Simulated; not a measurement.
# Br4La2, PBE: a self-consistent calculation at fixed positions

Program: an electronic-structure code (development build), plane waves with its own PAW datasets. The cell is a known structure type with other elements put in, at an estimated volume. It was generated, and needn't be a real material.

## Input

Lengths are in Å, energies in eV and positions fractional. Keys for the starting density, mixing and convergence are left out.

```yaml
crystal:
  lattice:
    - [6.676257, 0.0, 0.0]
    - [0.0, 6.967279, 0.0]
    - [0.0, 0.0, 4.402842]
  atoms:
    - { symbol: Br, position: [0.275, 0.325, 0.0] }
    - { symbol: Br, position: [0.725, 0.675, 0.0] }
    - { symbol: Br, position: [0.775, 0.175, 0.5] }
    - { symbol: Br, position: [0.225, 0.825, 0.5] }
    - { symbol: La, position: [0.0, 0.0, 0.0] }
    - { symbol: La, position: [0.5, 0.5, 0.5] }
kpoints:
  mp_grid: { grid: [3, 3, 4], shift: [0.5, 0.5, 0.5] }
magnetization:
  spin_polarized: false
scf:
  occupations: { method: fermi_dirac }
  lower_state_search: "off"
hamiltonian:
  pseudopotentials: { kind: paw }
  xc: pbe
basis:
  ecutwfc: 420
```

## Result

- Free energy: -23642.3783 eV per cell, -3940.3964 eV per atom (its zero depends on the PAW datasets)
- Energy extrapolated to zero smearing: -23642.2570 eV per cell
- Valence electrons: 50
- k-points at the start of the run: 8
- Spin: not polarised

Electrons near each atom are the smooth valence density's integral over a sphere (radii in Å: Br 1.40, La 1.40). The spheres may overlap, only waves up to 11 Å⁻¹ are summed, and the values aren't ionic charges.

| Atom | Electrons |
|---|---|
| Br 1 | 6.19 |
| Br 2 | 6.19 |
| Br 3 | 6.19 |
| Br 4 | 6.19 |
| La 5 | 8.30 |
| La 6 | 8.30 |

Long-wave Fourier components of the smooth valence density, as its integral over the cell times exp(-iG·r), in electrons:

| h k l | d, Å | Re | Im |
|---|---|---|---|
| 1 1 0 | 4.820 | 15.5 | 0.00 |
| 1 -1 0 | 4.820 | 15.5 | 0.00 |
| 0 1 1 | 3.722 | 3.73 | 0.00 |
| 0 1 -1 | 3.722 | 3.73 | 0.00 |
| 1 0 1 | 3.675 | 8.32 | 0.00 |
| 1 0 -1 | 3.675 | 8.32 | 0.00 |
| 0 2 0 | 3.484 | 1.58 | 0.00 |
| 2 0 0 | 3.338 | -3.47 | 0.00 |
| 1 1 1 | 3.251 | -11.6 | 0.00 |
| 1 1 -1 | 3.251 | -11.6 | 0.00 |
| 1 -1 1 | 3.251 | 11.6 | 0.00 |
| 1 -1 -1 | 3.251 | 11.6 | 0.00 |
| 1 2 0 | 3.088 | 9.74 | 0.00 |
| 1 -2 0 | 3.088 | -9.74 | 0.00 |

This state isn't known to be the ground state.
